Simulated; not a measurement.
# GdRu3B2, a composed functional: a self-consistent calculation at fixed positions

Program: an electronic-structure code (development build), plane waves with its own PAW datasets. The cell is a known structure type with other elements put in, at an estimated volume. It was generated, and needn't be a real material.

## Input

Lengths are in Å, energies in eV and positions fractional. Keys for the starting density, mixing and convergence are left out.

```yaml
crystal:
  lattice:
    - [5.535867, 0.0, 0.0]
    - [-2.767933, 4.794202, 0.0]
    - [0.0, 0.0, 3.038923]
  atoms:
    - { symbol: Gd, position: [0.0, 0.0, 0.0] }
    - { symbol: Ru, position: [0.5, 0.0, 0.5] }
    - { symbol: Ru, position: [0.5, 0.5, 0.5] }
    - { symbol: Ru, position: [0.0, 0.5, 0.5] }
    - { symbol: B, position: [0.3333, 0.6667, 0.0] }
    - { symbol: B, position: [0.6666, 0.3333, 0.0] }
kpoints:
  mp_grid: { grid: [4, 4, 6], shift: [0.0, 0.0, 0.5] }
magnetization:
  spin_polarized: false
scf:
  occupations: { method: gaussian, width: 0.0454 }
  lower_state_search: "off"
hamiltonian:
  pseudopotentials: { kind: paw }
  xc: { exchange: { rpw86: 0.53, b88: 0.47 }, correlation: lda }
basis:
  ecutwfc: 420
```

## Result

- Free energy: -27645.5212 eV per cell, -4607.5869 eV per atom (its zero depends on the PAW datasets)
- Energy extrapolated to zero smearing: -27645.5094 eV per cell
- Valence electrons: 72
- k-points at the start of the run: 21
- Spin: not polarised

Electrons near each atom are the smooth valence density's integral over a sphere (radii in Å: Gd 1.40, Ru 1.40, B 1.15). The spheres may overlap, only waves up to 11 Å⁻¹ are summed, and the values aren't ionic charges.

| Atom | Electrons |
|---|---|
| Gd 1 | 15.97 |
| Ru 2 | 15.48 |
| Ru 3 | 15.48 |
| Ru 4 | 15.48 |
| B 5 | 3.15 |
| B 6 | 3.15 |

Long-wave Fourier components of the smooth valence density, as its integral over the cell times exp(-iG·r), in electrons:

| h k l | d, Å | Re | Im |
|---|---|---|---|
| 0 1 0 | 4.794 | -1.07 | 0.00 |
| 1 0 0 | 4.794 | -1.07 | 0.00 |
| 1 -1 0 | 4.794 | -1.07 | 0.00 |
| 0 0 1 | 3.039 | -15.8 | 0.00 |
| 1 1 0 | 2.768 | 3.15 | 0.00 |
| 1 -2 0 | 2.768 | 3.15 | 0.00 |
| 2 -1 0 | 2.768 | 3.15 | 0.00 |
| 0 1 1 | 2.567 | 16.3 | 0.00 |
| 0 1 -1 | 2.567 | 16.3 | 0.00 |
| 1 0 1 | 2.567 | 16.3 | 0.00 |
| 1 0 -1 | 2.567 | 16.3 | 0.00 |
| 1 -1 1 | 2.567 | 16.3 | 0.00 |
| 1 -1 -1 | 2.567 | 16.3 | 0.00 |
| 0 2 0 | 2.397 | 30.1 | 0.00 |

A later search on this cell and these settings reached a state 40 meV per atom lower, so the state above isn't the ground state.
